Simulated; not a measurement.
# SO4, PBE: a self-consistent calculation at fixed positions

Program: an electronic-structure code (development build), plane waves with its own PAW datasets. The system is an isolated atom, molecule or cluster in a periodic box.

## Input

Lengths are in Å, energies in eV and positions fractional. Keys for the starting density, mixing and convergence are left out.

```yaml
crystal:
  lattice:
    - [9.992608, 0.0, 0.0]
    - [0.0, 9.992608, 0.0]
    - [0.0, 0.0, 9.992608]
  atoms:
    - { symbol: S, position: [0.5, 0.5, 0.5] }
    - { symbol: O, position: [0.581713475, 0.581713475, 0.581713475] }
    - { symbol: O, position: [0.581713475, 0.418286525, 0.418286525] }
    - { symbol: O, position: [0.418286525, 0.581713475, 0.418286525] }
    - { symbol: O, position: [0.418286525, 0.418286525, 0.581713475] }
kpoints:
  mp_grid: { grid: [1, 1, 1], shift: [0.0, 0.0, 0.0] }
magnetization:
  spin_polarized: false
scf:
  occupations: { method: fermi_dirac, width: 0.0126 }
  lower_state_search: "off"
hamiltonian:
  pseudopotentials: { kind: paw }
  xc: pbe
basis:
  ecutwfc: 420
```

## Result

- Free energy: -3163.3813 eV per cell, -632.6763 eV per atom (its zero depends on the PAW datasets)
- Energy extrapolated to zero smearing: -3163.3572 eV per cell
- Valence electrons: 30
- k-points at the start of the run: 1
- Spin: not polarised

Electrons near each atom are the smooth valence density's integral over a sphere (radii in Å: S 1.32, O 0.95). The spheres may overlap, only waves up to 11 Å⁻¹ are summed, and the values aren't ionic charges.

| Atom | Electrons |
|---|---|
| S 1 | 11.49 |
| O 2 | 5.85 |
| O 3 | 5.85 |
| O 4 | 5.85 |
| O 5 | 5.85 |

Long-wave Fourier components of the smooth valence density, as its integral over the cell times exp(-iG·r), in electrons:

| h k l | d, Å | Re | Im |
|---|---|---|---|
| 0 0 1 | 9.993 | -25.7 | 0.00 |
| 0 1 0 | 9.993 | -25.7 | 0.00 |
| 1 0 0 | 9.993 | -25.7 | 0.00 |
| 0 1 1 | 7.066 | 22.1 | 0.00 |
| 0 1 -1 | 7.066 | 22.1 | 0.00 |
| 1 0 1 | 7.066 | 22.1 | 0.00 |
| 1 0 -1 | 7.066 | 22.1 | 0.00 |
| 1 1 0 | 7.066 | 22.1 | 0.00 |
| 1 -1 0 | 7.066 | 22.1 | 0.00 |
| 1 1 1 | 5.769 | -19.0 | -2.69 |
| 1 1 -1 | 5.769 | -19.0 | 2.69 |
| 1 -1 1 | 5.769 | -19.0 | 2.69 |
| 1 -1 -1 | 5.769 | -19.0 | -2.69 |
| 0 0 2 | 4.996 | 15.1 | 0.00 |

This state isn't known to be the ground state.
